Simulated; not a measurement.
# Ca8Sn24Ga, a composed functional: a self-consistent calculation at fixed positions

Program: an electronic-structure code (development build), plane waves with its own PAW datasets. The cell is a crystal's, with a point defect. It was generated, and needn't be a real material.

## Input

Lengths are in Å, energies in eV and positions fractional. Keys for the starting density, mixing and convergence are left out.

```yaml
crystal:
  lattice:
    - [9.455547, 4.615139, -0.003062]
    - [-0.093906, 9.41809, 0.073891]
    - [0.006945, -4.635154, 9.508296]
  atoms:
    - { symbol: Ca, position: [0.998026, 0.039471, 0.047381] }
    - { symbol: Ca, position: [0.005061, 0.51373, 0.992452] }
    - { symbol: Ca, position: [0.495888, 0.021104, 0.48755] }
    - { symbol: Ca, position: [0.505798, 0.257664, 0.007767] }
    - { symbol: Ca, position: [0.496044, 0.476504, 0.476867] }
    - { symbol: Ca, position: [0.497451, 0.79764, 0.043088] }
    - { symbol: Ca, position: [0.994826, 0.20982, 0.486001] }
    - { symbol: Ca, position: [0.01057, 0.722846, 0.478309] }
    - { symbol: Sn, position: [0.479305, 0.159169, 0.271356] }
    - { symbol: Sn, position: [0.519815, 0.604388, 0.252339] }
    - { symbol: Sn, position: [0.022101, 0.130435, 0.736889] }
    - { symbol: Sn, position: [0.991091, 0.403369, 0.277104] }
    - { symbol: Sn, position: [0.9824, 0.650264, 0.725636] }
    - { symbol: Sn, position: [0.993645, 0.881929, 0.261489] }
    - { symbol: Sn, position: [0.517485, 0.342602, 0.728871] }
    - { symbol: Sn, position: [0.511236, 0.874282, 0.751344] }
    - { symbol: Sn, position: [0.288969, 0.031276, 0.298656] }
    - { symbol: Sn, position: [0.23587, 0.494954, 0.256924] }
    - { symbol: Sn, position: [0.752216, 0.0023, 0.750528] }
    - { symbol: Sn, position: [0.731088, 0.253028, 0.229894] }
    - { symbol: Sn, position: [0.777945, 0.477884, 0.728999] }
    - { symbol: Sn, position: [0.741128, 0.78095, 0.242287] }
    - { symbol: Sn, position: [0.227592, 0.256903, 0.762382] }
    - { symbol: Sn, position: [0.271933, 0.732939, 0.75737] }
    - { symbol: Sn, position: [0.271954, 0.145342, 0.027445] }
    - { symbol: Sn, position: [0.267976, 0.614139, 0.022443] }
    - { symbol: Sn, position: [0.74232, 0.138215, 0.519283] }
    - { symbol: Sn, position: [0.7774, 0.370916, 0.033476] }
    - { symbol: Sn, position: [0.747106, 0.609515, 0.512859] }
    - { symbol: Sn, position: [0.747527, 0.848823, 0.9918] }
    - { symbol: Sn, position: [0.259563, 0.392244, 0.512042] }
    - { symbol: Sn, position: [0.261945, 0.872324, 0.504578] }
    - { symbol: Ga, position: [0.229122, 0.786888, 0.266111] }
kpoints:
  mp_grid: { grid: [2, 3, 2], shift: [0.0, 0.5, 0.5] }
magnetization:
  spin_polarized: false
scf:
  occupations: { method: fermi_dirac }
  lower_state_search: "off"
hamiltonian:
  pseudopotentials: { kind: paw }
  xc: { exchange: r2scan, correlation: pbe }
basis:
  ecutwfc: 500
```

## Result

- Free energy: -163282.7840 eV per cell, -4947.9632 eV per atom (its zero depends on the PAW datasets)
- Energy extrapolated to zero smearing: -163282.5610 eV per cell
- Valence electrons: 429
- k-points at the start of the run: 6
- Spin: not polarised

Electrons near each atom are the smooth valence density's integral over a sphere (radii in Å: Ca 1.40, Sn 1.40, Ga 1.40). The spheres may overlap, only waves up to 11 Å⁻¹ are summed, and the values aren't ionic charges.

| Atom | Electrons |
|---|---|
| Ca 1 | 8.41 |
| Ca 2 | 8.45 |
| Ca 3 | 8.60 |
| Ca 4 | 8.47 |
| Ca 5 | 8.54 |
| Ca 6 | 8.48 |
| Ca 7 | 8.52 |
| Ca 8 | 8.52 |
| Sn 9 | 12.36 |
| Sn 10 | 12.26 |
| Sn 11 | 12.22 |
| Sn 12 | 12.23 |
| Sn 13 | 12.17 |
| Sn 14 | 12.49 |
| Sn 15 | 12.19 |
| Sn 16 | 12.11 |
| Sn 17 | 12.46 |
| Sn 18 | 12.34 |
| Sn 19 | 12.14 |
| Sn 20 | 12.26 |
| Sn 21 | 12.20 |
| Sn 22 | 12.20 |
| Sn 23 | 12.19 |
| Sn 24 | 12.09 |
| Sn 25 | 12.21 |
| Sn 26 | 12.33 |
| Sn 27 | 12.24 |
| Sn 28 | 12.21 |
| Sn 29 | 12.20 |
| Sn 30 | 12.20 |
| Sn 31 | 12.24 |
| Sn 32 | 12.39 |
| Ga 33 | 12.97 |

Long-wave Fourier components of the smooth valence density, as the integral over the cell of the density times exp(-iG·r), in electrons:

| h k l | d, Å | Re | Im |
|---|---|---|---|
| 0 0 1 | 9.544 | -14.3 | -23.3 |
| 1 0 0 | 9.501 | -4.00 | -9.47 |
| 0 1 0 | 7.819 | -1.25 | -0.72 |
| 0 1 -1 | 7.718 | -8.86 | 0.94 |
| 1 1 0 | 7.695 | -0.13 | 4.62 |
| 1 1 -1 | 7.638 | -9.68 | 11.8 |
| 1 0 -1 | 6.761 | 13.8 | 0.10 |
| 1 0 1 | 6.706 | -15.9 | 9.89 |
| 0 1 1 | 5.138 | 8.81 | 1.55 |
| 1 -1 0 | 5.131 | -14.7 | -7.39 |
| 1 1 1 | 5.091 | -5.66 | -11.9 |
| 1 -1 1 | 5.090 | -6.68 | 18.3 |
| 0 1 -2 | 5.052 | 0.80 | -17.6 |
| 1 1 -2 | 5.041 | -4.33 | 10.7 |

This state isn't known to be the ground state.
